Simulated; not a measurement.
# Cs2InAgCl6, r2SCAN: a self-consistent calculation at fixed positions

Program: an electronic-structure code (development build), plane waves with its own PAW datasets. The cell is a slab in vacuum. It was generated, and needn't be a real material.

## Input

Lengths are in Å, energies in eV and positions fractional. Keys for the starting density, mixing and convergence are left out.

```yaml
crystal:
  lattice:
    - [7.425543, 0.0, 0.0]
    - [3.714867, -6.435533, 0.0]
    - [0.0, 0.0, 16.32258]
  atoms:
    - { symbol: Cs, position: [0.451207, 0.443587, 0.22941] }
    - { symbol: Cs, position: [0.78835, 0.791574, 0.043215] }
    - { symbol: In, position: [0.13807, 0.112368, 0.135124] }
    - { symbol: Ag, position: [0.799035, 0.78789, 0.318635] }
    - { symbol: Cl, position: [0.472582, 0.954874, 0.22382] }
    - { symbol: Cl, position: [0.969637, 0.437837, 0.234358] }
    - { symbol: Cl, position: [0.823591, 0.276349, 0.052963] }
    - { symbol: Cl, position: [0.265394, 0.829978, 0.040941] }
    - { symbol: Cl, position: [0.283428, 0.280538, 0.045579] }
    - { symbol: Cl, position: [0.975595, 0.940544, 0.226666] }
kpoints:
  mp_grid: { grid: [3, 3, 1], shift: [0.0, 0.0, 0.0] }
magnetization:
  spin_polarized: false
scf:
  occupations: { method: fermi_dirac, width: 0.0238 }
  lower_state_search: "off"
hamiltonian:
  pseudopotentials: { kind: paw }
  xc: r2scan
basis:
  ecutwfc: 500
```

## Result

- Free energy: -31103.5843 eV per cell, -3110.3584 eV per atom (its zero depends on the PAW datasets)
- Energy extrapolated to zero smearing: -31103.5843 eV per cell
- Valence electrons: 92
- k-points at the start of the run: 5
- Spin: not polarised

Electrons near each atom are the smooth valence density's integral over a sphere (radii in Å: Cs 1.40, In 1.40, Ag 1.40, Cl 1.28). The spheres may overlap, only waves up to 11 Å⁻¹ are summed, and the values aren't ionic charges.

| Atom | Electrons |
|---|---|
| Cs 1 | 6.67 |
| Cs 2 | 6.67 |
| In 3 | 11.39 |
| Ag 4 | 17.83 |
| Cl 5 | 6.23 |
| Cl 6 | 6.22 |
| Cl 7 | 6.24 |
| Cl 8 | 6.25 |
| Cl 9 | 6.22 |
| Cl 10 | 6.23 |

Long-wave Fourier components of the smooth valence density, as its integral over the cell times exp(-iG·r), in electrons:

| h k l | d, Å | Re | Im |
|---|---|---|---|
| 0 0 1 | 16.323 | 32.7 | -63.6 |
| 0 0 2 | 8.161 | -16.3 | -20.0 |
| 0 1 0 | 6.436 | 14.6 | 8.34 |
| 1 1 0 | 6.433 | -16.1 | -2.56 |
| 1 0 0 | 6.431 | 14.5 | 6.65 |
| 0 1 1 | 5.987 | 14.9 | -21.5 |
| 0 1 -1 | 5.987 | -1.81 | -1.59 |
| 1 1 1 | 5.985 | 5.04 | 1.54 |
| 1 1 -1 | 5.985 | 4.31 | -25.4 |
| 1 0 1 | 5.983 | 12.1 | -23.1 |
| 1 0 -1 | 5.983 | -3.38 | -2.11 |
| 0 0 3 | 5.441 | 13.4 | 2.49 |
| 0 1 2 | 5.053 | -20.4 | -15.2 |
| 0 1 -2 | 5.053 | 18.1 | -2.25 |

This state isn't known to be the ground state.
